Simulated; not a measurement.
# MgSc, r2SCAN: a self-consistent calculation at fixed positions

Program: an electronic-structure code (development build), plane waves with its own PAW datasets. The cell is a known structure type with other elements put in, at an estimated volume. It was generated, and needn't be a real material.

## Input

Lengths are in Å, energies in eV and positions fractional. Keys for the starting density, mixing and convergence are left out.

```yaml
crystal:
  lattice:
    - [3.591333, 0.0, 0.0]
    - [0.0, 3.591333, 0.0]
    - [0.0, 0.0, 3.591333]
  atoms:
    - { symbol: Mg, position: [0.0, 0.0, 0.0] }
    - { symbol: Sc, position: [0.5, 0.5, 0.5] }
kpoints:
  mp_grid: { grid: [5, 5, 5], shift: [0.5, 0.5, 0.5] }
magnetization:
  spin_polarized: false
scf:
  occupations: { method: fermi_dirac }
  lower_state_search: "off"
hamiltonian:
  pseudopotentials: { kind: paw }
  xc: r2scan
basis:
  ecutwfc: 500
```

## Result

- Free energy: -4067.1195 eV per cell, -2033.5598 eV per atom (its zero depends on the PAW datasets)
- Energy extrapolated to zero smearing: -4067.0906 eV per cell
- Valence electrons: 21
- k-points at the start of the run: 10
- Spin: not polarised

Electrons near each atom are the smooth valence density's integral over a sphere (radii in Å: Mg 1.40, Sc 1.40). The spheres may overlap, only waves up to 11 Å⁻¹ are summed, and the values aren't ionic charges.

| Atom | Electrons |
|---|---|
| Mg 1 | 8.99 |
| Sc 2 | 9.38 |

Long-wave Fourier components of the smooth valence density, as its integral over the cell times exp(-iG·r), in electrons:

| h k l | d, Å | Re | Im |
|---|---|---|---|
| 0 0 1 | 3.591 | 0.53 | 0.00 |
| 0 1 0 | 3.591 | 0.53 | 0.00 |
| 1 0 0 | 3.591 | 0.53 | 0.00 |
| 0 1 1 | 2.539 | 11.9 | 0.00 |
| 0 1 -1 | 2.539 | 11.9 | 0.00 |
| 1 0 1 | 2.539 | 11.9 | 0.00 |
| 1 0 -1 | 2.539 | 11.9 | 0.00 |
| 1 1 0 | 2.539 | 11.9 | 0.00 |
| 1 -1 0 | 2.539 | 11.9 | 0.00 |
| 1 1 1 | 2.074 | 1.52 | 0.00 |
| 1 1 -1 | 2.074 | 1.52 | 0.00 |
| 1 -1 1 | 2.074 | 1.52 | 0.00 |
| 1 -1 -1 | 2.074 | 1.52 | 0.00 |
| 0 0 2 | 1.796 | 8.92 | 0.00 |

This state isn't known to be the ground state.
